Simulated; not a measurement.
# Pd3Lu, PBEsol: a self-consistent calculation at fixed positions

Program: an electronic-structure code (development build), plane waves with its own PAW datasets. The cell is a known structure type with other elements put in, then strained and with its atoms displaced. It was generated, and needn't be a real material.

## Input

Lengths are in Å, energies in eV and positions fractional. Keys for the starting density, mixing and convergence are left out.

```yaml
crystal:
  lattice:
    - [4.069378, -0.016206, 0.019879]
    - [-0.016206, 4.08595, -0.043816]
    - [0.019879, -0.043816, 4.052275]
  atoms:
    - { symbol: Pd, position: [0.990557, 0.503448, 0.527149] }
    - { symbol: Pd, position: [0.494779, 0.971241, 0.511985] }
    - { symbol: Pd, position: [0.496416, 0.488249, 0.988767] }
    - { symbol: Lu, position: [0.010722, 0.019261, 0.9938] }
kpoints:
  mp_grid: { grid: [5, 5, 5], shift: [0.5, 0.5, 0.0] }
magnetization:
  spin_polarized: false
scf:
  occupations: { method: fermi_dirac }
  lower_state_search: "off"
hamiltonian:
  pseudopotentials: { kind: paw }
  xc: pbesol
basis:
  ecutwfc: 420
```

## Result

- Free energy: -35334.8072 eV per cell, -8833.7018 eV per atom (its zero depends on the PAW datasets)
- Energy extrapolated to zero smearing: -35334.7732 eV per cell
- Valence electrons: 79
- k-points at the start of the run: 63
- Spin: not polarised

Electrons near each atom are the smooth valence density's integral over a sphere (radii in Å: Pd 1.40, Lu 1.40). The spheres may overlap, only waves up to 11 Å⁻¹ are summed, and the values aren't ionic charges.

| Atom | Electrons |
|---|---|
| Pd 1 | 17.37 |
| Pd 2 | 17.36 |
| Pd 3 | 17.36 |
| Lu 4 | 23.07 |

Long-wave Fourier components of the smooth valence density, as its integral over the cell times exp(-iG·r), in electrons:

| h k l | d, Å | Re | Im |
|---|---|---|---|
| 0 1 0 | 4.085 | 5.48 | -0.63 |
| 1 0 0 | 4.069 | 5.75 | -1.30 |
| 0 0 1 | 4.051 | 6.00 | 5.23 |
| 0 1 -1 | 2.908 | 5.55 | -3.93 |
| 1 -1 0 | 2.894 | 5.64 | 1.06 |
| 1 0 1 | 2.885 | 5.62 | -0.74 |
| 1 1 0 | 2.872 | 5.42 | -4.86 |
| 1 0 -1 | 2.857 | 5.65 | -2.60 |
| 0 1 1 | 2.846 | 5.42 | -6.27 |
| 1 -1 1 | 2.380 | 42.2 | -1.36 |
| 1 1 -1 | 2.352 | 41.0 | 1.48 |
| 1 1 1 | 2.334 | 41.2 | -0.60 |
| 1 -1 -1 | 2.331 | 41.2 | 0.72 |
| 0 2 0 | 2.043 | 34.7 | 0.44 |

This state isn't known to be the ground state.
